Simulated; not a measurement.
# K12F11, r2SCAN: a self-consistent calculation at fixed positions

Program: an electronic-structure code (development build), plane waves with its own PAW datasets. The cell is a crystal's, with a point defect. It was generated, and needn't be a real material.

## Input

Lengths are in Å, energies in eV and positions fractional. Keys for the starting density, mixing and convergence are left out.

```yaml
crystal:
  lattice:
    - [0.0, 5.34761599, 5.34761599]
    - [5.34761599, 0.0, 5.34761599]
    - [8.02142398, 8.02142398, 0.0]
  atoms:
    - { symbol: K, position: [0.0, 0.0, 0.0] }
    - { symbol: K, position: [0.0, 0.0, 0.333333333] }
    - { symbol: K, position: [0.0, 0.0, 0.666666667], spin: 0.1667 }
    - { symbol: K, position: [0.0, 0.5, 0.0], spin: 0.1667 }
    - { symbol: K, position: [0.0, 0.5, 0.333333333] }
    - { symbol: K, position: [0.0, 0.5, 0.666666667], spin: 0.1667 }
    - { symbol: K, position: [0.5, 0.0, 0.0], spin: 0.1667 }
    - { symbol: K, position: [0.5, 0.0, 0.333333333] }
    - { symbol: K, position: [0.5, 0.0, 0.666666667], spin: 0.1667 }
    - { symbol: K, position: [0.5, 0.5, 0.0], spin: 0.1667 }
    - { symbol: K, position: [0.5, 0.5, 0.333333333] }
    - { symbol: K, position: [0.5, 0.5, 0.666666667] }
    - { symbol: F, position: [0.25, 0.25, 0.166666667] }
    - { symbol: F, position: [0.25, 0.25, 0.5] }
    - { symbol: F, position: [0.25, 0.25, 0.833333333] }
    - { symbol: F, position: [0.25, 0.75, 0.166666667] }
    - { symbol: F, position: [0.25, 0.75, 0.5] }
    - { symbol: F, position: [0.25, 0.75, 0.833333333] }
    - { symbol: F, position: [0.75, 0.25, 0.166666667] }
    - { symbol: F, position: [0.75, 0.25, 0.5] }
    - { symbol: F, position: [0.75, 0.25, 0.833333333] }
    - { symbol: F, position: [0.75, 0.75, 0.166666667] }
    - { symbol: F, position: [0.75, 0.75, 0.5] }
kpoints:
  mp_grid: { grid: [3, 3, 2], shift: [0.5, 0.5, 0.0] }
magnetization:
  spin_polarized: true
scf:
  occupations: { method: gaussian, width: 0.0635 }
hamiltonian:
  pseudopotentials: { kind: paw }
  xc: r2scan
basis:
  ecutwfc: 500
```

## Result

- Free energy: -27448.7751 eV per cell, -1193.4250 eV per atom (its zero depends on the PAW datasets)
- Energy extrapolated to zero smearing: -27448.7751 eV per cell
- Valence electrons: 185
- k-points at the start of the run: 8
- Spin: collinear
- Total spin moment of the cell: about 1.0 μB

Electrons near each atom are the smooth valence density's integral over a sphere (radii in Å: K 1.40, F 0.96). The spheres may overlap, only waves up to 11 Å⁻¹ are summed, and the values aren't ionic charges. The spin moments are the program's own, from other spheres that don't overlap.

| Atom | Electrons | Spin moment, μB |
|---|---|---|
| K 1 | 7.86 | 0.00 |
| K 2 | 7.86 | 0.00 |
| K 3 | 7.86 | 0.02 |
| K 4 | 7.86 | 0.02 |
| K 5 | 7.86 | 0.00 |
| K 6 | 7.86 | 0.02 |
| K 7 | 7.86 | 0.02 |
| K 8 | 7.86 | 0.00 |
| K 9 | 7.86 | 0.02 |
| K 10 | 7.86 | 0.02 |
| K 11 | 7.86 | 0.00 |
| K 12 | 7.86 | 0.00 |
| F 13 | 6.72 | 0.00 |
| F 14 | 6.72 | 0.00 |
| F 15 | 6.72 | 0.00 |
| F 16 | 6.72 | 0.00 |
| F 17 | 6.72 | 0.00 |
| F 18 | 6.72 | 0.00 |
| F 19 | 6.72 | 0.00 |
| F 20 | 6.72 | 0.00 |
| F 21 | 6.72 | 0.00 |
| F 22 | 6.72 | 0.00 |
| F 23 | 6.72 | 0.00 |

Long-wave Fourier components of the smooth valence density, as its integral over the cell times exp(-iG·r), in electrons:

| h k l | d, Å | Re | Im |
|---|---|---|---|
| 0 0 1 | 9.262 | -3.43 | -5.94 |
| 1 1 1 | 6.550 | 3.35 | 5.80 |
| 0 1 0 | 6.175 | 0.00 | -6.66 |
| 1 0 0 | 6.175 | 0.00 | -6.66 |
| 0 1 1 | 6.175 | 5.78 | -3.34 |
| 1 0 1 | 6.175 | 5.78 | -3.34 |
| 1 1 0 | 5.348 | 6.56 | 0.00 |
| 1 1 2 | 5.348 | -3.27 | 5.66 |
| 0 0 2 | 4.631 | 3.18 | -5.51 |
| 0 1 -1 | 4.493 | -5.48 | -3.16 |
| 1 0 -1 | 4.493 | -5.48 | -3.16 |
| 0 1 2 | 4.493 | 5.51 | 3.18 |
| 1 0 2 | 4.493 | 5.51 | 3.18 |
| 1 -1 0 | 3.781 | -6.04 | 0.00 |

This state isn't known to be the ground state.
